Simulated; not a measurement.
# Co2Ag2F10N, a composed functional: a self-consistent calculation at fixed positions

Program: an electronic-structure code (development build), plane waves with its own PAW datasets. The cell is a crystal's, with a point defect. It was generated, and needn't be a real material.

## Input

Lengths are in Å, energies in eV and positions fractional. Keys for the starting density, mixing and convergence are left out.

```yaml
crystal:
  lattice:
    - [3.740459, 3.811626, 0.08066]
    - [3.73506, -3.806478, -0.085806]
    - [3.393807, -0.145373, -6.623582]
  atoms:
    - { symbol: Co, position: [0.99092, 0.976998, 0.009921], spin: 3.0 }
    - { symbol: Co, position: [0.003546, 0.993087, 0.493938], spin: -3.0 }
    - { symbol: Ag, position: [0.51982, 0.49223, 0.999898] }
    - { symbol: Ag, position: [0.513994, 0.478904, 0.495662] }
    - { symbol: F, position: [0.963531, 0.029967, 0.749623] }
    - { symbol: F, position: [0.024503, 0.987027, 0.251325] }
    - { symbol: F, position: [0.308517, 0.277414, 0.362302] }
    - { symbol: F, position: [0.720273, 0.685149, 0.11828] }
    - { symbol: F, position: [0.689297, 0.708677, 0.631451] }
    - { symbol: F, position: [0.28489, 0.298572, 0.865489] }
    - { symbol: F, position: [0.233672, 0.744605, 0.532195] }
    - { symbol: F, position: [0.269607, 0.801037, 0.952128] }
    - { symbol: F, position: [0.784474, 0.257342, 0.452482] }
    - { symbol: F, position: [0.73904, 0.209914, 0.049] }
    - { symbol: "N", position: [0.980733, 0.439899, 0.989322] }
kpoints:
  mp_grid: { grid: [4, 4, 3], shift: [0.5, 0.0, 0.0] }
magnetization:
  spin_polarized: true
scf:
  occupations: { method: gaussian, width: 0.1386 }
hamiltonian:
  pseudopotentials: { kind: paw }
  xc: { exchange: { pbe: 0.25, b88: 0.75 }, correlation: pbesol }
basis:
  ecutwfc: 420
```

## Result

- Free energy: -33980.3234 eV per cell, -2265.3549 eV per atom (its zero depends on the PAW datasets)
- Energy extrapolated to zero smearing: -33980.2754 eV per cell
- Valence electrons: 147
- k-points at the start of the run: 24
- Spin: collinear
- Total spin moment of the cell: about -0.2 μB

Electrons near each atom are the smooth valence density's integral over a sphere (radii in Å: Co 1.39, Ag 1.40, F 0.96, N 1.02). The spheres may overlap, only waves up to 11 Å⁻¹ are summed, and the values aren't ionic charges. The spin moments are the program's own, from other spheres that don't overlap.

| Atom | Electrons | Spin moment, μB |
|---|---|---|
| Co 1 | 17.58 | 2.32 |
| Co 2 | 17.52 | -2.50 |
| Ag 3 | 18.22 | -0.16 |
| Ag 4 | 18.10 | 0.29 |
| F 5 | 6.73 | 0.03 |
| F 6 | 6.78 | 0.00 |
| F 7 | 6.69 | -0.02 |
| F 8 | 6.74 | 0.04 |
| F 9 | 6.67 | -0.02 |
| F 10 | 6.65 | 0.02 |
| F 11 | 6.70 | -0.09 |
| F 12 | 6.71 | 0.05 |
| F 13 | 6.76 | -0.04 |
| F 14 | 6.77 | -0.01 |
| N 15 | 4.30 | -0.08 |

Long-wave Fourier components of the smooth valence density, as its integral over the cell times exp(-iG·r), in electrons:

| h k l | d, Å | Re | Im |
|---|---|---|---|
| 0 0 1 | 6.616 | 4.57 | -2.00 |
| 1 0 0 | 5.062 | 7.89 | 4.68 |
| 0 1 0 | 4.956 | 2.14 | -2.64 |
| 0 1 1 | 4.936 | -7.40 | 0.02 |
| 1 0 1 | 4.831 | 6.68 | 1.27 |
| 1 -1 0 | 3.806 | 63.2 | -6.50 |
| 1 1 1 | 3.733 | -4.01 | -3.72 |
| 1 0 -1 | 3.516 | -2.18 | 3.78 |
| 0 1 -1 | 3.408 | 4.11 | 2.39 |
| 0 1 2 | 3.389 | 8.30 | 1.00 |
| 1 -1 -1 | 3.364 | 3.07 | 1.50 |
| 1 1 0 | 3.325 | 63.0 | -1.60 |
| 0 0 2 | 3.308 | 61.7 | 1.49 |
| 1 0 2 | 3.290 | 14.9 | 3.38 |

This state isn't known to be the ground state.
